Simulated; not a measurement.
# NiCaEu2O5, PBE: a self-consistent calculation at fixed positions

Program: an electronic-structure code (development build), plane waves with its own PAW datasets. The cell is a known structure type with other elements put in, at an estimated volume. It was generated, and needn't be a real material.

## Input

Lengths are in Å, energies in eV and positions fractional. Keys for the starting density, mixing and convergence are left out.

```yaml
crystal:
  lattice:
    - [0.0, 5.820734, 0.0]
    - [3.796524, 0.0, 0.0]
    - [1.898262, 2.910367, -5.723889]
  atoms:
    - { symbol: Ni, position: [0.5, 0.5, 0.0] }
    - { symbol: Ca, position: [0.0, 0.0, 0.0] }
    - { symbol: Eu, position: [0.7028, 0.2028, 0.5944] }
    - { symbol: Eu, position: [0.2972, 0.7972, 0.4056] }
    - { symbol: O, position: [0.086, 0.325, 0.35] }
    - { symbol: O, position: [0.564, 0.325, 0.35] }
    - { symbol: O, position: [0.914, 0.675, 0.65] }
    - { symbol: O, position: [0.436, 0.675, 0.65] }
    - { symbol: O, position: [0.5, 0.0, 0.0] }
kpoints:
  mp_grid: { grid: [4, 5, 3], shift: [0.0, 0.5, 0.0] }
magnetization:
  spin_polarized: false
scf:
  occupations: { method: fermi_dirac }
  lower_state_search: "off"
hamiltonian:
  pseudopotentials: { kind: paw }
  xc: pbe
basis:
  ecutwfc: 420
```

## Result

- Free energy: -28020.9705 eV per cell, -3113.4412 eV per atom (its zero depends on the PAW datasets)
- Energy extrapolated to zero smearing: -28020.2970 eV per cell
- Valence electrons: 92
- k-points at the start of the run: 31
- Spin: not polarised

Electrons near each atom are the smooth valence density's integral over a sphere (radii in Å: Ni 1.38, Ca 1.40, Eu 1.40, O 0.95). The spheres may overlap, only waves up to 11 Å⁻¹ are summed, and the values aren't ionic charges.

| Atom | Electrons |
|---|---|
| Ni 1 | 17.79 |
| Ca 2 | 8.19 |
| Eu 3 | 15.19 |
| Eu 4 | 15.19 |
| O 5 | 5.66 |
| O 6 | 5.66 |
| O 7 | 5.66 |
| O 8 | 5.66 |
| O 9 | 5.71 |

Long-wave Fourier components of the smooth valence density, as its integral over the cell times exp(-iG·r), in electrons:

| h k l | d, Å | Re | Im |
|---|---|---|---|
| 0 0 1 | 5.724 | -6.58 | 0.00 |
| 1 0 0 | 5.189 | -22.7 | 0.00 |
| 1 0 1 | 5.189 | -22.7 | 0.00 |
| 0 1 0 | 3.603 | -5.98 | 0.00 |
| 0 1 1 | 3.603 | -5.98 | 0.00 |
| 1 0 2 | 3.191 | 4.25 | 0.00 |
| 1 0 -1 | 3.191 | 4.25 | 0.00 |
| 1 1 1 | 3.180 | -3.95 | 0.00 |
| 1 -1 0 | 3.180 | -3.95 | 0.00 |
| 2 0 1 | 2.910 | 24.2 | 0.00 |
| 0 0 2 | 2.862 | 24.4 | 0.00 |
| 1 1 0 | 2.780 | 28.2 | 0.00 |
| 1 1 2 | 2.780 | 28.2 | 0.00 |
| 1 -1 1 | 2.780 | 28.2 | 0.00 |

This state isn't known to be the ground state.
